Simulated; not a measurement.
# TaIr3RbSiH4, r2SCAN +U: a self-consistent calculation at fixed positions

Program: an electronic-structure code (development build), plane waves with its own PAW datasets. The cell is a stack of two films. It was generated, and needn't be a real material.

## Input

Lengths are in Å, energies in eV and positions fractional. Keys for the starting density, mixing and convergence are left out.

```yaml
crystal:
  lattice:
    - [3.958599, -0.032423, -0.065548]
    - [-0.031594, 3.957562, 0.086279]
    - [-0.139957, 0.189057, 8.602808]
  atoms:
    - { symbol: Ta, position: [0.349399, 0.204332, 0.11066] }
    - { symbol: Ir, position: [0.840539, 0.738875, 0.106683] }
    - { symbol: Ir, position: [0.32885, 0.713335, 0.32986] }
    - { symbol: Ir, position: [0.821461, 0.220988, 0.347078] }
    - { symbol: Rb, position: [0.951952, 0.032126, 0.678331] }
    - { symbol: Si, position: [0.464188, 0.581259, 0.916703] }
    - { symbol: H, position: [0.607223, 0.547192, 0.814388] }
    - { symbol: H, position: [0.626577, 0.516077, 0.559546] }
    - { symbol: H, position: [0.27472, 0.34454, 0.917691] }
    - { symbol: H, position: [0.273509, 0.825952, 0.915179] }
kpoints:
  mp_grid: { grid: [5, 5, 2], shift: [0.5, 0.5, 0.5] }
magnetization:
  spin_polarized: false
scf:
  occupations: { method: fermi_dirac }
  lower_state_search: "off"
hamiltonian:
  pseudopotentials: { kind: paw }
  xc: r2scan
  hubbard:
    projectors: all-electron-ortho-atomic
    sites: [{ species: Ir, l: d, u_eff: 2.52 }]
basis:
  ecutwfc: 500
```

## Result

- Free energy: -49756.6173 eV per cell, -4975.6617 eV per atom (its zero depends on the PAW datasets)
- Energy extrapolated to zero smearing: -49756.5520 eV per cell
- Valence electrons: 81
- k-points at the start of the run: 25
- Spin: not polarised

Electrons near each atom are the smooth valence density's integral over a sphere (radii in Å: Ta 1.40, Ir 1.40, Rb 1.40, Si 1.40, H 0.66). The spheres may overlap, only waves up to 11 Å⁻¹ are summed, and the values aren't ionic charges.

| Atom | Electrons |
|---|---|
| Ta 1 | 11.44 |
| Ir 2 | 16.29 |
| Ir 3 | 15.98 |
| Ir 4 | 15.91 |
| Rb 5 | 7.54 |
| Si 6 | 5.70 |
| H 7 | 1.04 |
| H 8 | 0.56 |
| H 9 | 1.02 |
| H 10 | 0.92 |

Eigenvalues of the Hubbard occupation matrices (for one spin):

- Ir 2 5d: 0.74 0.80 0.82 0.82 0.89
- Ir 3 5d: 0.69 0.78 0.83 0.85 0.88
- Ir 4 5d: 0.71 0.78 0.83 0.85 0.90

Long-wave Fourier components of the smooth valence density, as its integral over the cell times exp(-iG·r), in electrons:

| h k l | d, Å | Re | Im |
|---|---|---|---|
| 0 0 1 | 8.593 | 5.39 | -33.3 |
| 0 0 2 | 4.297 | -8.41 | 0.39 |
| 1 0 0 | 3.957 | 3.11 | 4.64 |
| 0 1 0 | 3.954 | 2.97 | 4.41 |
| 0 1 1 | 3.653 | 1.12 | 8.16 |
| 1 0 -1 | 3.639 | -2.86 | -3.28 |
| 1 0 1 | 3.551 | -1.72 | 1.62 |
| 0 1 -1 | 3.534 | -4.98 | 3.29 |
| 0 1 2 | 2.975 | 0.93 | -5.33 |
| 1 0 -2 | 2.959 | -5.74 | 6.72 |
| 1 0 2 | 2.865 | 2.93 | -4.21 |
| 0 0 3 | 2.864 | 14.4 | -13.7 |
| 0 1 -2 | 2.849 | -5.37 | 5.05 |
| 1 -1 0 | 2.818 | 1.93 | 3.24 |

This state isn't known to be the ground state.
